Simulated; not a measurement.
# La2Ni2O6, a composed functional: a self-consistent calculation at fixed positions

Program: an electronic-structure code (development build), plane waves with its own PAW datasets. The cell matches entry 1000310 of the Crystallography Open Database, at 1.012 times its volume per atom.

## Input

Lengths are in Å, energies in eV and positions fractional. Keys for the starting density, mixing and convergence are left out.

```yaml
crystal:
  lattice:
    - [2.73966795, 1.58175123, 4.39976425]
    - [-2.73966795, 1.58175123, 4.39976425]
    - [0.0, -3.16349242, 4.39976425]
  atoms:
    - { symbol: La, position: [0.25, 0.25, 0.25] }
    - { symbol: La, position: [0.75, 0.75, 0.75] }
    - { symbol: Ni, position: [0.0, 0.0, 0.0] }
    - { symbol: Ni, position: [0.5, 0.5, 0.5] }
    - { symbol: O, position: [0.7956, 0.7044, 0.25] }
    - { symbol: O, position: [0.25, 0.7956, 0.7044] }
    - { symbol: O, position: [0.7044, 0.25, 0.7956] }
    - { symbol: O, position: [0.2044, 0.2956, 0.75] }
    - { symbol: O, position: [0.75, 0.2044, 0.2956] }
    - { symbol: O, position: [0.2956, 0.75, 0.2044] }
kpoints:
  mp_grid: { grid: [4, 4, 4], shift: [0.0, 0.0, 0.0] }
magnetization:
  spin_polarized: false
scf:
  occupations: { method: fermi_dirac }
  lower_state_search: "off"
hamiltonian:
  pseudopotentials: { kind: paw }
  xc: { exchange: { rpbe: 0.88, b88: 0.12 }, correlation: pbe }
basis:
  ecutwfc: 420
```

## Result

- Free energy: -27634.1940 eV per cell, -2763.4194 eV per atom (its zero depends on the PAW datasets)
- Energy extrapolated to zero smearing: -27634.1275 eV per cell
- Valence electrons: 94
- k-points at the start of the run: 13
- Spin: not polarised

Electrons near each atom are the smooth valence density's integral over a sphere (radii in Å: La 1.40, Ni 1.38, O 0.95). The spheres may overlap, only waves up to 11 Å⁻¹ are summed, and the values aren't ionic charges.

| Atom | Electrons |
|---|---|
| La 1 | 8.13 |
| La 2 | 8.13 |
| Ni 3 | 18.52 |
| Ni 4 | 18.52 |
| O 5 | 5.67 |
| O 6 | 5.67 |
| O 7 | 5.67 |
| O 8 | 5.67 |
| O 9 | 5.67 |
| O 10 | 5.67 |

Long-wave Fourier components of the smooth valence density, as its integral over the cell times exp(-iG·r), in electrons:

| h k l | d, Å | Re | Im |
|---|---|---|---|
| 0 1 1 | 3.853 | 27.5 | 0.00 |
| 1 0 1 | 3.853 | 27.5 | 0.00 |
| 1 1 0 | 3.853 | 27.5 | 0.00 |
| 0 1 -1 | 2.740 | 23.4 | 0.00 |
| 1 0 -1 | 2.740 | 23.4 | 0.00 |
| 1 -1 0 | 2.740 | 23.4 | 0.00 |
| 1 1 2 | 2.709 | 24.5 | 0.00 |
| 1 2 1 | 2.709 | 24.5 | 0.00 |
| 2 1 1 | 2.709 | 24.5 | 0.00 |
| 0 1 2 | 2.326 | 8.11 | 0.00 |
| 0 2 1 | 2.326 | -8.11 | 0.00 |
| 1 0 2 | 2.326 | -8.11 | 0.00 |
| 1 2 0 | 2.326 | 8.11 | 0.00 |
| 2 0 1 | 2.326 | 8.11 | 0.00 |

This state isn't known to be the ground state.
